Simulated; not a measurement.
# Hg3YbB2, PBE: a self-consistent calculation at fixed positions

Program: an electronic-structure code (development build), plane waves with its own PAW datasets. The cell is a known structure type with other elements put in, at an estimated volume. It was generated, and needn't be a real material.

## Input

Lengths are in Å, energies in eV and positions fractional. Keys for the starting density, mixing and convergence are left out.

```yaml
crystal:
  lattice:
    - [5.943027, 0.0, 0.0]
    - [-2.971514, 5.146816, 0.0]
    - [0.0, 0.0, 3.60039]
  atoms:
    - { symbol: Hg, position: [0.5, 0.0, 0.5] }
    - { symbol: Hg, position: [0.5, 0.5, 0.5] }
    - { symbol: Hg, position: [0.0, 0.5, 0.5] }
    - { symbol: Yb, position: [0.0, 0.0, 0.0] }
    - { symbol: B, position: [0.3333, 0.6667, 0.0] }
    - { symbol: B, position: [0.6666, 0.3333, 0.0] }
kpoints:
  mp_grid: { grid: [4, 4, 5], shift: [0.0, 0.0, 0.0] }
magnetization:
  spin_polarized: false
scf:
  occupations: { method: fermi_dirac }
  lower_state_search: "off"
hamiltonian:
  pseudopotentials: { kind: paw }
  xc: pbe
basis:
  ecutwfc: 420
```

## Result

- Free energy: -55542.7017 eV per cell, -9257.1169 eV per atom (its zero depends on the PAW datasets)
- Energy extrapolated to zero smearing: -55542.6467 eV per cell
- Valence electrons: 90
- k-points at the start of the run: 21
- Spin: not polarised

Electrons near each atom are the smooth valence density's integral over a sphere (radii in Å: Hg 1.40, Yb 1.40, B 1.15). The spheres may overlap, only waves up to 11 Å⁻¹ are summed, and the values aren't ionic charges.

| Atom | Electrons |
|---|---|
| Hg 1 | 18.74 |
| Hg 2 | 18.74 |
| Hg 3 | 18.74 |
| Yb 4 | 21.95 |
| B 5 | 2.44 |
| B 6 | 2.44 |

Long-wave Fourier components of the smooth valence density, as its integral over the cell times exp(-iG·r), in electrons:

| h k l | d, Å | Re | Im |
|---|---|---|---|
| 0 1 0 | 5.147 | 1.45 | 0.00 |
| 1 0 0 | 5.147 | 1.45 | 0.00 |
| 1 -1 0 | 5.147 | 1.45 | 0.00 |
| 0 0 1 | 3.600 | -21.3 | 0.00 |
| 1 1 0 | 2.971 | 6.49 | 0.00 |
| 1 -2 0 | 2.971 | 6.49 | 0.00 |
| 2 -1 0 | 2.971 | 6.49 | 0.00 |
| 0 1 1 | 2.950 | 27.3 | 0.00 |
| 0 1 -1 | 2.950 | 27.3 | 0.00 |
| 1 0 1 | 2.950 | 27.3 | 0.00 |
| 1 0 -1 | 2.950 | 27.3 | 0.00 |
| 1 -1 1 | 2.950 | 27.3 | 0.00 |
| 1 -1 -1 | 2.950 | 27.3 | 0.00 |
| 0 2 0 | 2.573 | 46.3 | 0.00 |

This state isn't known to be the ground state.
